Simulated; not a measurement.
# Cd2Pd2, PBE: a self-consistent calculation at fixed positions

Program: an electronic-structure code (development build), plane waves with its own PAW datasets. The cell is strained, with displaced atoms. It was generated, and needn't be a real material.

## Input

Lengths are in Å, energies in eV and positions fractional. Keys for the starting density, mixing and convergence are left out.

```yaml
crystal:
  lattice:
    - [5.98658, -0.03649, 0.076668]
    - [-0.018245, 3.086362, 0.00389]
    - [0.045974, 0.004666, 3.546751]
  atoms:
    - { symbol: Cd, position: [0.980024, 0.937404, 0.03535] }
    - { symbol: Cd, position: [0.523045, 0.028198, 0.052916] }
    - { symbol: Pd, position: [0.227129, 0.45772, 0.54427] }
    - { symbol: Pd, position: [0.762755, 0.3968, 0.431997] }
kpoints:
  mp_grid: { grid: [3, 6, 5], shift: [0.0, 0.5, 0.0] }
magnetization:
  spin_polarized: false
scf:
  occupations: { method: fermi_dirac, width: 0.017 }
  lower_state_search: "off"
hamiltonian:
  pseudopotentials: { kind: paw }
  xc: pbe
basis:
  ecutwfc: 420
```

## Result

- Free energy: -30454.3049 eV per cell, -7613.5762 eV per atom (its zero depends on the PAW datasets)
- Energy extrapolated to zero smearing: -30454.3040 eV per cell
- Valence electrons: 76
- k-points at the start of the run: 45
- Spin: not polarised

Electrons near each atom are the smooth valence density's integral over a sphere (radii in Å: Cd 1.40, Pd 1.40). The spheres may overlap, only waves up to 11 Å⁻¹ are summed, and the values aren't ionic charges.

| Atom | Electrons |
|---|---|
| Cd 1 | 19.17 |
| Cd 2 | 19.07 |
| Pd 3 | 17.27 |
| Pd 4 | 17.69 |

Long-wave Fourier components of the smooth valence density, as its integral over the cell times exp(-iG·r), in electrons:

| h k l | d, Å | Re | Im |
|---|---|---|---|
| 1 0 0 | 5.985 | 3.63 | 4.91 |
| 0 0 1 | 3.546 | 4.01 | -10.0 |
| 0 1 0 | 3.086 | 5.14 | -7.53 |
| 1 0 1 | 3.086 | 7.18 | 5.59 |
| 1 0 -1 | 3.017 | -11.1 | 2.55 |
| 2 0 0 | 2.992 | 3.23 | -1.96 |
| 1 -1 0 | 2.756 | -6.37 | -1.07 |
| 1 1 0 | 2.730 | 0.52 | 11.0 |
| 0 1 1 | 2.331 | 33.7 | 4.43 |
| 0 1 -1 | 2.325 | 36.2 | 14.6 |
| 2 0 1 | 2.317 | 37.4 | -3.51 |
| 2 0 -1 | 2.258 | 34.6 | 5.09 |
| 1 -1 1 | 2.186 | -1.53 | -1.48 |
| 1 1 1 | 2.178 | -4.26 | 5.44 |

This state isn't known to be the ground state.
